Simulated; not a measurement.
# V4Co4In4, r2SCAN with spin-orbit coupling: a self-consistent calculation at fixed positions

Program: an electronic-structure code (development build), plane waves with its own PAW datasets. The cell is a known structure type with other elements put in, then strained and with its atoms displaced. It was generated, and needn't be a real material.

## Input

Lengths are in Å, energies in eV and positions fractional. Keys for the starting density, mixing and convergence are left out.

```yaml
crystal:
  lattice:
    - [6.443787, 0.000537, -0.01105]
    - [0.000324, 3.894049, -0.004129]
    - [-0.012725, -0.007871, 7.402377]
  atoms:
    - { symbol: V, position: [0.026809, 0.246895, 0.80134] }
    - { symbol: V, position: [0.481785, 0.752548, 0.339957] }
    - { symbol: V, position: [0.524583, 0.275091, 0.718867] }
    - { symbol: V, position: [0.008919, 0.697665, 0.144323] }
    - { symbol: Co, position: [0.129813, 0.161723, 0.445194] }
    - { symbol: Co, position: [0.420069, 0.687442, 0.961793] }
    - { symbol: Co, position: [0.63253, 0.298743, 0.05915] }
    - { symbol: Co, position: [0.832647, 0.810499, 0.560216] }
    - { symbol: In, position: [0.270836, 0.199381, 0.088929] }
    - { symbol: In, position: [0.191702, 0.777478, 0.61981] }
    - { symbol: In, position: [0.763657, 0.208487, 0.369694] }
    - { symbol: In, position: [0.708866, 0.799111, 0.860863] }
kpoints:
  mp_grid: { grid: [3, 5, 3], shift: [0.0, 0.0, 0.0] }
magnetization:
  noncollinear: true
  spin_orbit: true
scf:
  occupations: { method: fermi_dirac }
hamiltonian:
  pseudopotentials: { kind: paw_fr }
  xc: r2scan
basis:
  ecutwfc: 500
```

## Result

- Free energy: -54581.2254 eV per cell, -4548.4355 eV per atom (its zero depends on the PAW datasets)
- Energy extrapolated to zero smearing: -54580.9468 eV per cell
- Valence electrons: 172
- k-points at the start of the run: 23
- Spin: spinor wavefunctions, with every site's spin moment under 0.01 μB

Electrons near each atom are the smooth valence density's integral over a sphere (radii in Å: V 1.40, Co 1.39, In 1.40). The spheres may overlap, only waves up to 11 Å⁻¹ are summed, and the values aren't ionic charges.

| Atom | Electrons |
|---|---|
| V 1 | 12.06 |
| V 2 | 11.86 |
| V 3 | 12.10 |
| V 4 | 11.85 |
| Co 5 | 17.20 |
| Co 6 | 17.59 |
| Co 7 | 17.16 |
| Co 8 | 17.22 |
| In 9 | 12.08 |
| In 10 | 12.30 |
| In 11 | 12.11 |
| In 12 | 12.45 |

Long-wave Fourier components of the smooth valence density, as its integral over the cell times exp(-iG·r), in electrons:

| h k l | d, Å | Re | Im |
|---|---|---|---|
| 0 0 1 | 7.402 | 3.84 | 4.28 |
| 1 0 0 | 6.444 | -5.13 | 4.61 |
| 1 0 -1 | 4.869 | -24.1 | -1.98 |
| 1 0 1 | 4.852 | -30.5 | -0.79 |
| 0 1 0 | 3.894 | 8.36 | 0.45 |
| 0 0 2 | 3.701 | 23.1 | -1.47 |
| 0 1 -1 | 3.449 | -14.1 | -4.20 |
| 0 1 1 | 3.443 | -26.8 | -2.98 |
| 1 1 0 | 3.333 | 10.6 | -3.93 |
| 1 -1 0 | 3.333 | 14.9 | 2.43 |
| 2 0 0 | 3.222 | 3.35 | -14.3 |
| 1 0 -2 | 3.214 | 2.94 | 6.24 |
| 1 0 2 | 3.205 | -7.37 | -12.2 |
| 1 1 -1 | 3.043 | 12.0 | 5.29 |

A later search on this cell and these settings reached a lower state, so the state above isn't the ground state.
